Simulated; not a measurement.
# PSm, r2SCAN: a self-consistent calculation at fixed positions

Program: an electronic-structure code (development build), plane waves with its own PAW datasets. The cell is a known structure type with other elements put in, then strained and with its atoms displaced. It was generated, and needn't be a real material.

## Input

Lengths are in Å, energies in eV and positions fractional. Keys for the starting density, mixing and convergence are left out.

```yaml
crystal:
  lattice:
    - [-0.01565, 2.982697, 2.990207]
    - [2.97448, -0.012494, 2.987051]
    - [2.981161, 2.986222, -0.019175]
  atoms:
    - { symbol: P, position: [0.51027, 0.478524, 0.557322] }
    - { symbol: Sm, position: [0.026526, 0.019554, 0.950622] }
kpoints:
  mp_grid: { grid: [5, 5, 5], shift: [0.0, 0.0, 0.0] }
magnetization:
  spin_polarized: false
scf:
  occupations: { method: fermi_dirac }
hamiltonian:
  pseudopotentials: { kind: paw }
  xc: r2scan
basis:
  ecutwfc: 500
```

## Result

- Free energy: -9015.2309 eV per cell, -4507.6154 eV per atom (its zero depends on the PAW datasets)
- Energy extrapolated to zero smearing: -9015.1362 eV per cell
- Valence electrons: 21
- k-points at the start of the run: 63
- Spin: not polarised

Electrons near each atom are the smooth valence density's integral over a sphere (radii in Å: P 1.39, Sm 1.40). The spheres may overlap, only waves up to 11 Å⁻¹ are summed, and the values aren't ionic charges.

| Atom | Electrons |
|---|---|
| P 1 | 4.53 |
| Sm 2 | 13.61 |

Long-wave Fourier components of the smooth valence density, as the integral over the cell of the density times exp(-iG·r), in electrons:

| h k l | d, Å | Re | Im |
|---|---|---|---|
| 0 0 1 | 3.466 | 7.03 | 3.89 |
| 1 0 0 | 3.460 | 7.21 | -1.47 |
| 0 1 0 | 3.455 | 7.27 | -1.54 |
| 1 1 1 | 3.436 | 7.40 | 0.91 |
| 1 1 0 | 2.998 | 10.1 | -2.31 |
| 1 0 1 | 2.991 | 10.1 | 0.43 |
| 0 1 1 | 2.986 | 10.2 | 1.16 |
| 1 0 -1 | 2.123 | 5.42 | -2.46 |
| 0 1 -1 | 2.123 | 5.50 | -2.14 |
| 1 -1 0 | 2.116 | 5.99 | -0.33 |
| 2 1 1 | 2.112 | 5.90 | -0.95 |
| 1 1 2 | 2.110 | 5.61 | 1.53 |
| 1 2 1 | 2.108 | 5.95 | -0.63 |
| 1 1 -1 | 1.813 | 3.51 | -2.43 |

This state isn't known to be the ground state. Spin polarisation was switched off, and a magnetic state may lie much lower.
